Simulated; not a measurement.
# S8Ho4Cu2Sr2, PBE: a self-consistent calculation at fixed positions

Program: an electronic-structure code (development build), plane waves with its own PAW datasets. The cell is a known structure type with other elements put in, at an estimated volume. It was generated, and needn't be a real material.

## Input

Lengths are in Å, energies in eV and positions fractional. Keys for the starting density, mixing and convergence are left out.

```yaml
crystal:
  lattice:
    - [3.973122, 0.0, 0.0]
    - [1.986561, -6.716908, 0.0]
    - [0.0, 0.0, -13.827243]
  atoms:
    - { symbol: S, position: [0.4365, 0.127, 0.75] }
    - { symbol: S, position: [0.5635, 0.873, 0.25] }
    - { symbol: S, position: [0.0, 0.0, 0.0] }
    - { symbol: S, position: [0.0, 0.0, 0.5] }
    - { symbol: S, position: [0.734, 0.532, 0.8887] }
    - { symbol: S, position: [0.266, 0.468, 0.3887] }
    - { symbol: S, position: [0.266, 0.468, 0.1113] }
    - { symbol: S, position: [0.734, 0.532, 0.6113] }
    - { symbol: Ho, position: [0.63424, 0.73152, 0.06436] }
    - { symbol: Ho, position: [0.36576, 0.26848, 0.56436] }
    - { symbol: Ho, position: [0.36576, 0.26848, 0.93564] }
    - { symbol: Ho, position: [0.63424, 0.73152, 0.43564] }
    - { symbol: Cu, position: [0.8397, 0.3206, 0.75] }
    - { symbol: Cu, position: [0.1603, 0.6794, 0.25] }
    - { symbol: Sr, position: [0.1129, 0.7742, 0.75] }
    - { symbol: Sr, position: [0.8871, 0.2258, 0.25] }
kpoints:
  mp_grid: { grid: [5, 3, 2], shift: [0.0, 0.0, 0.0] }
magnetization:
  spin_polarized: false
scf:
  occupations: { method: fermi_dirac, width: 0.0479 }
  lower_state_search: "off"
hamiltonian:
  pseudopotentials: { kind: paw }
  xc: pbe
basis:
  ecutwfc: 420
```

## Result

- Free energy: -72850.2847 eV per cell, -4553.1428 eV per atom (its zero depends on the PAW datasets)
- Energy extrapolated to zero smearing: -72849.7335 eV per cell
- Valence electrons: 190
- k-points at the start of the run: 16
- Spin: not polarised

Electrons near each atom are the smooth valence density's integral over a sphere (radii in Å: S 1.32, Ho 1.40, Cu 1.40, Sr 1.40). The spheres may overlap, only waves up to 11 Å⁻¹ are summed, and the values aren't ionic charges.

| Atom | Electrons |
|---|---|
| S 1 | 5.45 |
| S 2 | 5.45 |
| S 3 | 5.34 |
| S 4 | 5.34 |
| S 5 | 5.43 |
| S 6 | 5.43 |
| S 7 | 5.43 |
| S 8 | 5.43 |
| Ho 9 | 18.95 |
| Ho 10 | 18.95 |
| Ho 11 | 18.95 |
| Ho 12 | 18.95 |
| Cu 13 | 18.64 |
| Cu 14 | 18.64 |
| Sr 15 | 7.96 |
| Sr 16 | 7.96 |

Long-wave Fourier components of the smooth valence density, as its integral over the cell times exp(-iG·r), in electrons:

| h k l | d, Å | Re | Im |
|---|---|---|---|
| 0 0 2 | 6.914 | 3.63 | 0.00 |
| 0 1 0 | 6.717 | -24.2 | 0.00 |
| 0 1 1 | 6.042 | 49.7 | 0.00 |
| 0 1 -1 | 6.042 | -49.7 | 0.00 |
| 0 1 2 | 4.818 | 6.70 | 0.00 |
| 0 1 -2 | 4.818 | 6.70 | 0.00 |
| 1 0 0 | 3.810 | -16.4 | 0.00 |
| 1 1 0 | 3.810 | -16.4 | 0.00 |
| 0 1 3 | 3.800 | 32.9 | 0.00 |
| 0 1 -3 | 3.800 | -32.9 | 0.00 |
| 1 0 1 | 3.673 | -7.63 | 0.00 |
| 1 0 -1 | 3.673 | 7.63 | 0.00 |
| 1 1 1 | 3.673 | 7.63 | 0.00 |
| 1 1 -1 | 3.673 | -7.63 | 0.00 |

This state isn't known to be the ground state.
